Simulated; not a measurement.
# SnMnF6, PBE +U: a self-consistent calculation at fixed positions

Program: an electronic-structure code (development build), plane waves with its own PAW datasets. The cell is strained, with displaced atoms. It was generated, and needn't be a real material.

## Input

Lengths are in Å, energies in eV and positions fractional. Keys for the starting density, mixing and convergence are left out.

```yaml
crystal:
  lattice:
    - [2.701786, 4.709956, -0.019787]
    - [-2.664645, 4.688512, -0.022931]
    - [-0.009642, -3.154304, 4.699955]
  atoms:
    - { symbol: Sn, position: [0.999081, 0.999622, 0.005666] }
    - { symbol: Mn, position: [0.497486, 0.485706, 0.493311], spin: 4.5 }
    - { symbol: F, position: [0.432915, 0.816714, 0.260481] }
    - { symbol: F, position: [0.016868, 0.433831, 0.257] }
    - { symbol: F, position: [0.808748, 0.021819, 0.248434] }
    - { symbol: F, position: [0.579533, 0.19129, 0.758168] }
    - { symbol: F, position: [0.994648, 0.575079, 0.757692] }
    - { symbol: F, position: [0.186766, 0.974533, 0.742321] }
kpoints:
  mp_grid: { grid: [4, 4, 4], shift: [0.5, 0.0, 0.5] }
magnetization:
  spin_polarized: true
scf:
  occupations: { method: fermi_dirac }
hamiltonian:
  pseudopotentials: { kind: paw }
  xc: pbe
  hubbard:
    sites: [{ species: Mn, l: d, u_eff: 4.28 }]
    projectors: all-electron-ortho-atomic
basis:
  ecutwfc: 420
```

## Result

- Free energy: -14773.8664 eV per cell, -1846.7333 eV per atom (its zero depends on the PAW datasets)
- Energy extrapolated to zero smearing: -14773.8664 eV per cell
- Valence electrons: 71
- k-points at the start of the run: 32
- Spin: collinear
- Total spin moment of the cell: about 5.0 μB

Electrons near each atom are the smooth valence density's integral over a sphere (radii in Å: Sn 1.40, Mn 1.40, F 0.96). The spheres may overlap, only waves up to 11 Å⁻¹ are summed, and the values aren't ionic charges. The spin moments are the program's own, from other spheres that don't overlap.

| Atom | Electrons | Spin moment, μB |
|---|---|---|
| Sn 1 | 12.44 | 0.00 |
| Mn 2 | 13.31 | 4.51 |
| F 3 | 6.66 | 0.00 |
| F 4 | 6.66 | 0.01 |
| F 5 | 6.69 | 0.01 |
| F 6 | 6.68 | 0.01 |
| F 7 | 6.68 | 0.00 |
| F 8 | 6.66 | 0.01 |

Eigenvalues of the Hubbard occupation matrices (spin up; spin down):

- Mn 2 3d: 1.00 1.00 1.00 1.00 1.00; 0.01 0.01 0.01 0.04 0.04

Long-wave Fourier components of the smooth valence density, as its integral over the cell times exp(-iG·r), in electrons:

| h k l | d, Å | Re | Im |
|---|---|---|---|
| 0 0 1 | 4.686 | -2.06 | -0.87 |
| 1 1 -1 | 4.469 | 4.44 | -0.45 |
| 1 0 0 | 4.433 | 4.23 | -0.10 |
| 0 1 0 | 4.402 | 4.18 | -0.70 |
| 1 0 -1 | 3.900 | 15.9 | 0.37 |
| 1 1 0 | 3.890 | 16.5 | 2.12 |
| 0 1 -1 | 3.885 | 16.4 | 0.58 |
| 1 1 -2 | 2.827 | 21.5 | 1.22 |
| 1 0 1 | 2.805 | 21.8 | 1.29 |
| 0 1 1 | 2.795 | 20.6 | 0.51 |
| 2 1 -1 | 2.715 | 3.09 | 1.28 |
| 1 2 -1 | 2.696 | 4.46 | 2.00 |
| 1 -1 0 | 2.683 | 2.56 | -0.50 |
| 1 0 -2 | 2.413 | -6.65 | 1.39 |

This state isn't known to be the ground state.
